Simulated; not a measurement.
# Au4In6Rb, PBE: a self-consistent calculation at fixed positions

Program: an electronic-structure code (development build), plane waves with its own PAW datasets. The cell matches entry 4339090 of the Crystallography Open Database, at 1.046 times its volume per atom.

## Input

Lengths are in Å, energies in eV and positions fractional. Keys for the starting density, mixing and convergence are left out.

```yaml
crystal:
  lattice:
    - [8.201206, 0.0, 0.0]
    - [-4.100603, 7.102457, 0.0]
    - [0.0, 0.0, 4.553665]
  atoms:
    - { symbol: Au, position: [0.3333, 0.6667, 0.0] }
    - { symbol: Au, position: [0.79309, 0.20691, 0.5] }
    - { symbol: Au, position: [0.41382, 0.20691, 0.5] }
    - { symbol: Au, position: [0.79309, 0.58618, 0.5] }
    - { symbol: In, position: [0.1965, 0.8035, 0.5] }
    - { symbol: In, position: [0.607, 0.8035, 0.5] }
    - { symbol: In, position: [0.1965, 0.393, 0.5] }
    - { symbol: In, position: [0.53468, 0.46532, 0.0] }
    - { symbol: In, position: [0.93064, 0.46532, 0.0] }
    - { symbol: In, position: [0.53468, 0.06936, 0.0] }
    - { symbol: Rb, position: [0.0, 0.0, 0.0] }
kpoints:
  mp_grid: { grid: [3, 3, 4], shift: [0.0, 0.0, 0.0] }
magnetization:
  spin_polarized: false
scf:
  occupations: { method: fermi_dirac }
  lower_state_search: "off"
hamiltonian:
  pseudopotentials: { kind: paw }
  xc: pbe
basis:
  ecutwfc: 420
```

## Result

- Free energy: -89454.7236 eV per cell, -8132.2476 eV per atom (its zero depends on the PAW datasets)
- Energy extrapolated to zero smearing: -89454.6668 eV per cell
- Valence electrons: 163
- k-points at the start of the run: 12
- Spin: not polarised

Electrons near each atom are the smooth valence density's integral over a sphere (radii in Å: Au 1.40, In 1.40, Rb 1.40). The spheres may overlap, only waves up to 11 Å⁻¹ are summed, and the values aren't ionic charges.

| Atom | Electrons |
|---|---|
| Au 1 | 17.88 |
| Au 2 | 17.83 |
| Au 3 | 17.83 |
| Au 4 | 17.83 |
| In 5 | 11.41 |
| In 6 | 11.42 |
| In 7 | 11.42 |
| In 8 | 11.43 |
| In 9 | 11.43 |
| In 10 | 11.43 |
| Rb 11 | 7.49 |

Long-wave Fourier components of the smooth valence density, as its integral over the cell times exp(-iG·r), in electrons:

| h k l | d, Å | Re | Im |
|---|---|---|---|
| 0 1 0 | 7.103 | -20.2 | -4.72 |
| 1 0 0 | 7.103 | -20.2 | 4.72 |
| 1 -1 0 | 7.103 | -20.2 | -4.72 |
| 0 0 1 | 4.554 | -24.4 | 0.00 |
| 1 1 0 | 4.101 | 1.53 | 0.00 |
| 1 -2 0 | 4.101 | 1.53 | 0.01 |
| 2 -1 0 | 4.101 | 1.53 | 0.01 |
| 0 1 1 | 3.833 | -5.53 | 12.7 |
| 0 1 -1 | 3.833 | -5.53 | 12.7 |
| 1 0 1 | 3.833 | -5.53 | -12.7 |
| 1 0 -1 | 3.833 | -5.53 | -12.7 |
| 1 -1 1 | 3.833 | -5.54 | 12.7 |
| 1 -1 -1 | 3.833 | -5.54 | 12.7 |
| 0 2 0 | 3.551 | -8.71 | -17.4 |

This state isn't known to be the ground state.
